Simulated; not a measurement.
# Cd2Sb2Sr2, PBEsol: a self-consistent calculation at fixed positions

Program: an electronic-structure code (development build), plane waves with its own PAW datasets. The cell is a known structure type with other elements put in, at an estimated volume. It was generated, and needn't be a real material.

## Input

Lengths are in Å, energies in eV and positions fractional. Keys for the starting density, mixing and convergence are left out.

```yaml
crystal:
  lattice:
    - [2.454992, 4.252167, 0.0]
    - [-2.454992, 4.252167, 0.0]
    - [0.0, 0.0, 8.79714]
  atoms:
    - { symbol: Cd, position: [0.0, 0.0, 0.0] }
    - { symbol: Cd, position: [0.0, 0.0, 0.5] }
    - { symbol: Sb, position: [0.3333, 0.3334, 0.75] }
    - { symbol: Sb, position: [0.6666, 0.6667, 0.25] }
    - { symbol: Sr, position: [0.3333, 0.3334, 0.25] }
    - { symbol: Sr, position: [0.6666, 0.6667, 0.75] }
kpoints:
  mp_grid: { grid: [4, 4, 2], shift: [0.0, 0.0, 0.0] }
magnetization:
  spin_polarized: false
scf:
  occupations: { method: fermi_dirac, width: 0.065 }
  lower_state_search: "off"
hamiltonian:
  pseudopotentials: { kind: paw }
  xc: pbesol
basis:
  ecutwfc: 420
```

## Result

- Free energy: -36168.9034 eV per cell, -6028.1506 eV per atom (its zero depends on the PAW datasets)
- Energy extrapolated to zero smearing: -36168.8782 eV per cell
- Valence electrons: 90
- k-points at the start of the run: 14
- Spin: not polarised

Electrons near each atom are the smooth valence density's integral over a sphere (radii in Å: Cd 1.40, Sb 1.40, Sr 1.40). The spheres may overlap, only waves up to 11 Å⁻¹ are summed, and the values aren't ionic charges.

| Atom | Electrons |
|---|---|
| Cd 1 | 18.60 |
| Cd 2 | 18.60 |
| Sb 3 | 13.27 |
| Sb 4 | 13.27 |
| Sr 5 | 8.23 |
| Sr 6 | 8.23 |

Long-wave Fourier components of the smooth valence density, as its integral over the cell times exp(-iG·r), in electrons:

| h k l | d, Å | Re | Im |
|---|---|---|---|
| 0 0 2 | 4.399 | -3.75 | 0.00 |
| 0 1 0 | 4.252 | 14.6 | 0.01 |
| 1 0 0 | 4.252 | 14.6 | -0.01 |
| 1 1 0 | 4.252 | 14.6 | 0.00 |
| 0 1 1 | 3.828 | 8.24 | 0.00 |
| 0 1 -1 | 3.828 | -8.24 | 0.00 |
| 1 0 1 | 3.828 | 8.24 | 0.00 |
| 1 0 -1 | 3.828 | -8.24 | 0.00 |
| 1 1 1 | 3.828 | -8.24 | 0.00 |
| 1 1 -1 | 3.828 | 8.24 | 0.00 |
| 0 1 2 | 3.057 | 41.0 | 0.00 |
| 0 1 -2 | 3.057 | 41.0 | 0.00 |
| 1 0 2 | 3.057 | 41.0 | 0.00 |
| 1 0 -2 | 3.057 | 41.0 | 0.00 |

This state isn't known to be the ground state.
